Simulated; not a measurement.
# Br8Sr4, a composed functional: a self-consistent calculation at fixed positions

Program: an electronic-structure code (development build), plane waves with its own PAW datasets. The cell is a known structure type with other elements put in, then strained and with its atoms displaced. It was generated, and needn't be a real material.

## Input

Lengths are in Å, energies in eV and positions fractional. Keys for the starting density, mixing and convergence are left out.

```yaml
crystal:
  lattice:
    - [7.957461, -0.071938, 0.027187]
    - [-0.043079, 4.661504, -0.018688]
    - [0.032584, -0.037403, 9.509543]
  atoms:
    - { symbol: Br, position: [0.050673, 0.213729, 0.855804] }
    - { symbol: Br, position: [0.45337, 0.740457, 0.338915] }
    - { symbol: Br, position: [0.531778, 0.24731, 0.646141] }
    - { symbol: Br, position: [0.973916, 0.735001, 0.183095] }
    - { symbol: Sr, position: [0.248811, 0.257865, 0.128931] }
    - { symbol: Sr, position: [0.234164, 0.733218, 0.615116] }
    - { symbol: Sr, position: [0.757966, 0.272159, 0.377494] }
    - { symbol: Sr, position: [0.764038, 0.746761, 0.908175] }
    - { symbol: Br, position: [0.121832, 0.20041, 0.426469] }
    - { symbol: Br, position: [0.369431, 0.711345, 0.953331] }
    - { symbol: Br, position: [0.632138, 0.249208, 0.068553] }
    - { symbol: Br, position: [0.864445, 0.774556, 0.578187] }
kpoints:
  mp_grid: { grid: [3, 4, 2], shift: [0.0, 0.0, 0.0] }
magnetization:
  spin_polarized: false
scf:
  occupations: { method: fermi_dirac }
  lower_state_search: "off"
hamiltonian:
  pseudopotentials: { kind: paw }
  xc: { exchange: r2scan, correlation: pbe }
basis:
  ecutwfc: 500
```

## Result

- Free energy: -36587.2380 eV per cell, -3048.9365 eV per atom (its zero depends on the PAW datasets)
- Energy extrapolated to zero smearing: -36587.2380 eV per cell
- Valence electrons: 96
- k-points at the start of the run: 14
- Spin: not polarised

Electrons near each atom are the smooth valence density's integral over a sphere (radii in Å: Br 1.40, Sr 1.40). The spheres may overlap, only waves up to 11 Å⁻¹ are summed, and the values aren't ionic charges.

| Atom | Electrons |
|---|---|
| Br 1 | 6.17 |
| Br 2 | 6.16 |
| Br 3 | 6.15 |
| Br 4 | 6.18 |
| Sr 5 | 8.00 |
| Sr 6 | 7.95 |
| Sr 7 | 7.96 |
| Sr 8 | 7.96 |
| Br 9 | 6.26 |
| Br 10 | 6.23 |
| Br 11 | 6.25 |
| Br 12 | 6.22 |

Long-wave Fourier components of the smooth valence density, as its integral over the cell times exp(-iG·r), in electrons:

| h k l | d, Å | Re | Im |
|---|---|---|---|
| 0 0 1 | 9.509 | 0.36 | -3.71 |
| 1 0 0 | 7.956 | 2.15 | -1.13 |
| 1 0 1 | 6.122 | -2.78 | 0.63 |
| 1 0 -1 | 6.082 | -2.30 | 0.05 |
| 0 0 2 | 4.755 | 8.89 | -0.99 |
| 0 1 0 | 4.661 | -0.60 | 0.12 |
| 0 1 -1 | 4.198 | 6.95 | -1.03 |
| 0 1 1 | 4.172 | -9.95 | 1.44 |
| 1 0 2 | 4.093 | -11.9 | 3.91 |
| 1 0 -2 | 4.069 | 8.85 | -0.28 |
| 1 -1 0 | 4.054 | 2.55 | -0.99 |
| 1 1 0 | 3.990 | 2.88 | 1.08 |
| 2 0 0 | 3.978 | -9.71 | -0.04 |
| 1 -1 1 | 3.743 | 8.58 | 3.16 |

This state isn't known to be the ground state.
